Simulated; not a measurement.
# Rh2W2O8, r2SCAN: a self-consistent calculation at fixed positions

Program: an electronic-structure code (development build), plane waves with its own PAW datasets. The cell is a slab in vacuum. It was generated, and needn't be a real material.

## Input

Lengths are in Å, energies in eV and positions fractional. Keys for the starting density, mixing and convergence are left out.

```yaml
crystal:
  lattice:
    - [4.777595, 0.0, 0.0]
    - [0.009111, -5.438271, 0.0]
    - [0.0, 0.0, 17.197636]
  atoms:
    - { symbol: Rh, position: [0.232997, 0.679725, 0.030344] }
    - { symbol: Rh, position: [0.765822, 0.337182, 0.03777] }
    - { symbol: W, position: [0.234082, 0.154792, 0.159369] }
    - { symbol: W, position: [0.733781, 0.823241, 0.167185] }
    - { symbol: O, position: [0.910984, 0.090541, 0.219314] }
    - { symbol: O, position: [0.588994, 0.076516, 0.105684] }
    - { symbol: O, position: [0.026752, 0.890224, 0.104376] }
    - { symbol: O, position: [0.43977, 0.886696, 0.221467] }
    - { symbol: O, position: [0.376022, 0.363554, 0.235645] }
    - { symbol: O, position: [0.088324, 0.384309, 0.081179] }
    - { symbol: O, position: [0.591988, 0.612071, 0.102723] }
    - { symbol: O, position: [0.926546, 0.591761, 0.234391] }
kpoints:
  mp_grid: { grid: [4, 4, 1], shift: [0.5, 0.5, 0.0] }
magnetization:
  spin_polarized: false
scf:
  occupations: { method: fermi_dirac }
  lower_state_search: "off"
hamiltonian:
  pseudopotentials: { kind: paw }
  xc: r2scan
basis:
  ecutwfc: 500
```

## Result

- Free energy: -38161.4473 eV per cell, -3180.1206 eV per atom (its zero depends on the PAW datasets)
- Energy extrapolated to zero smearing: -38161.3451 eV per cell
- Valence electrons: 110
- k-points at the start of the run: 8
- Spin: not polarised

Electrons near each atom are the smooth valence density's integral over a sphere (radii in Å: Rh 1.40, W 1.40, O 0.95). The spheres may overlap, only waves up to 11 Å⁻¹ are summed, and the values aren't ionic charges.

| Atom | Electrons |
|---|---|
| Rh 1 | 16.24 |
| Rh 2 | 16.70 |
| W 3 | 13.30 |
| W 4 | 14.82 |
| O 5 | 5.80 |
| O 6 | 5.94 |
| O 7 | 6.00 |
| O 8 | 5.89 |
| O 9 | 5.51 |
| O 10 | 5.94 |
| O 11 | 5.90 |
| O 12 | 5.49 |

Long-wave Fourier components of the smooth valence density, as its integral over the cell times exp(-iG·r), in electrons:

| h k l | d, Å | Re | Im |
|---|---|---|---|
| 0 0 1 | 17.198 | 69.2 | -67.9 |
| 0 0 2 | 8.599 | 2.26 | -63.5 |
| 0 0 3 | 5.732 | -13.9 | -19.7 |
| 0 1 0 | 5.438 | -1.44 | 1.99 |
| 0 1 1 | 5.185 | -5.62 | -6.37 |
| 0 1 -1 | 5.185 | -7.38 | 9.19 |
| 1 0 0 | 4.778 | 4.28 | 1.71 |
| 1 0 1 | 4.603 | 5.87 | 0.05 |
| 1 0 -1 | 4.603 | 1.98 | 2.10 |
| 0 1 2 | 4.596 | -16.7 | -6.51 |
| 0 1 -2 | 4.596 | -18.2 | 6.60 |
| 0 0 4 | 4.299 | 7.70 | -5.81 |
| 1 0 2 | 4.176 | 6.54 | -2.39 |
| 1 0 -2 | 4.176 | 0.37 | 0.64 |

This state isn't known to be the ground state.
